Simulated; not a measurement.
# As4Sn2Zn2P, r2SCAN: a self-consistent calculation at fixed positions

Program: an electronic-structure code (development build), plane waves with its own PAW datasets. The cell is a crystal's, with a point defect. It was generated, and needn't be a real material.

## Input

Lengths are in Å, energies in eV and positions fractional. Keys for the starting density, mixing and convergence are left out.

```yaml
crystal:
  lattice:
    - [-0.02338, 6.014123, -0.025617]
    - [6.052503, -0.02338, -0.061849]
    - [3.075374, 3.020559, -5.972363]
  atoms:
    - { symbol: As, position: [0.36659, 0.409884, 0.746579] }
    - { symbol: As, position: [0.616963, 0.113059, 0.247144] }
    - { symbol: As, position: [0.846609, 0.855289, 0.765952] }
    - { symbol: As, position: [0.144724, 0.63243, 0.250134] }
    - { symbol: Sn, position: [0.515974, 0.516985, 0.003222] }
    - { symbol: Sn, position: [0.23862, 0.751116, 0.509] }
    - { symbol: Zn, position: [0.989093, 0.99338, 0.015726] }
    - { symbol: Zn, position: [0.748833, 0.250138, 0.495952] }
    - { symbol: P, position: [0.99959, 0.510693, 0.931809] }
kpoints:
  mp_grid: { grid: [4, 4, 3], shift: [0.5, 0.0, 0.5] }
magnetization:
  spin_polarized: false
scf:
  occupations: { method: fermi_dirac, width: 0.0914 }
  lower_state_search: "off"
hamiltonian:
  pseudopotentials: { kind: paw }
  xc: r2scan
basis:
  ecutwfc: 500
```

## Result

- Free energy: -38942.3319 eV per cell, -4326.9258 eV per atom (its zero depends on the PAW datasets)
- Energy extrapolated to zero smearing: -38942.2895 eV per cell
- Valence electrons: 117
- k-points at the start of the run: 24
- Spin: not polarised

Electrons near each atom are the smooth valence density's integral over a sphere (radii in Å: As 1.40, Sn 1.40, Zn 1.40, P 1.39). The spheres may overlap, only waves up to 11 Å⁻¹ are summed, and the values aren't ionic charges.

| Atom | Electrons |
|---|---|
| As 1 | 14.27 |
| As 2 | 14.20 |
| As 3 | 14.45 |
| As 4 | 14.16 |
| Sn 5 | 12.53 |
| Sn 6 | 12.56 |
| Zn 7 | 11.10 |
| Zn 8 | 11.04 |
| P 9 | 4.79 |

Long-wave Fourier components of the smooth valence density, as its integral over the cell times exp(-iG·r), in electrons:

| h k l | d, Å | Re | Im |
|---|---|---|---|
| 0 0 1 | 5.928 | 4.73 | 0.62 |
| 0 1 1 | 5.435 | -6.12 | -4.46 |
| 1 0 1 | 5.382 | 0.85 | 5.28 |
| 0 1 0 | 5.346 | -6.25 | 7.18 |
| 1 0 0 | 5.345 | 0.58 | 0.47 |
| 1 -1 0 | 4.283 | -3.60 | 4.36 |
| 1 1 1 | 4.249 | -2.88 | -4.65 |
| 1 1 2 | 3.487 | 34.1 | -48.2 |
| 1 -1 -1 | 3.485 | 37.1 | -40.4 |
| 1 -1 1 | 3.458 | 32.3 | 42.0 |
| 1 1 0 | 3.420 | 32.4 | 42.7 |
| 0 1 2 | 3.340 | -0.43 | -3.87 |
| 1 0 2 | 3.316 | 1.23 | 4.20 |
| 1 0 -1 | 3.289 | 3.41 | 2.04 |

This state isn't known to be the ground state.
